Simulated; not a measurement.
# Ni2Ag2O4, PBE +U: a self-consistent calculation at fixed positions

Program: an electronic-structure code (development build), plane waves with its own PAW datasets. The cell matches entry 1509486 of the Crystallography Open Database, at 1.018 times its volume per atom.

## Input

Lengths are in Å, energies in eV and positions fractional. Keys for the starting density, mixing and convergence are left out.

```yaml
crystal:
  lattice:
    - [2.9564463, 1.70691267, 12.3193578]
    - [-1.47822315, 0.85345633, 6.1596789]
    - [0.0, -1.70690261, 6.1596789]
  atoms:
    - { symbol: Ni, position: [0.25, 0.5, 0.5] }
    - { symbol: Ni, position: [0.75, 0.5, 0.5] }
    - { symbol: Ag, position: [0.0, 0.0, 0.0] }
    - { symbol: Ag, position: [0.5, 0.0, 0.0] }
    - { symbol: O, position: [0.05775, 0.1155, 0.1155] }
    - { symbol: O, position: [0.55775, 0.1155, 0.1155] }
    - { symbol: O, position: [0.44225, 0.8845, 0.8845] }
    - { symbol: O, position: [0.94225, 0.8845, 0.8845] }
kpoints:
  mp_grid: { grid: [4, 7, 7], shift: [0.0, 0.5, 0.5] }
magnetization:
  spin_polarized: true
scf:
  occupations: { method: fermi_dirac, width: 0.0518 }
hamiltonian:
  pseudopotentials: { kind: paw }
  xc: pbe
  hubbard:
    projectors: all-electron-ortho-atomic
    sites: [{ species: Ni, l: d, u: 3.25, j: 0.5 }]
basis:
  ecutwfc: 420
```

## Result

- Free energy: -29122.8094 eV per cell, -3640.3512 eV per atom (its zero depends on the PAW datasets)
- Energy extrapolated to zero smearing: -29122.7967 eV per cell
- Valence electrons: 98
- k-points at the start of the run: 60
- Spin: collinear
- Total spin moment of the cell: about 2.0 μB

Electrons near each atom are the smooth valence density's integral over a sphere (radii in Å: Ni 1.38, Ag 1.40, O 0.95). The spheres may overlap, only waves up to 11 Å⁻¹ are summed, and the values aren't ionic charges. The spin moments are the program's own, from other spheres that don't overlap.

| Atom | Electrons | Spin moment, μB |
|---|---|---|
| Ni 1 | 18.41 | 1.06 |
| Ni 2 | 18.41 | 1.06 |
| Ag 3 | 18.04 | -0.03 |
| Ag 4 | 18.04 | -0.03 |
| O 5 | 5.63 | -0.05 |
| O 6 | 5.63 | -0.05 |
| O 7 | 5.63 | -0.05 |
| O 8 | 5.63 | -0.05 |

Long-wave Fourier components of the smooth valence density, as its integral over the cell times exp(-iG·r), in electrons:

| h k l | d, Å | Re | Im |
|---|---|---|---|
| 2 1 1 | 6.160 | -11.9 | 0.00 |
| 4 2 2 | 3.080 | 46.6 | 0.00 |
| 0 0 1 | 2.536 | 8.88 | 0.00 |
| 0 1 0 | 2.536 | 8.88 | 0.00 |
| 2 0 0 | 2.536 | 8.89 | 0.00 |
| 2 1 0 | 2.467 | 47.4 | 0.00 |
| 2 0 1 | 2.467 | 47.4 | 0.00 |
| 0 1 1 | 2.467 | 47.4 | 0.00 |
| 4 1 1 | 2.239 | 28.7 | 0.00 |
| 2 1 2 | 2.239 | 28.7 | 0.00 |
| 2 2 1 | 2.239 | 28.7 | 0.00 |
| 4 2 1 | 2.105 | -15.1 | 0.00 |
| 4 1 2 | 2.105 | -15.1 | 0.00 |
| 2 2 2 | 2.105 | -15.1 | 0.00 |

This state isn't known to be the ground state.
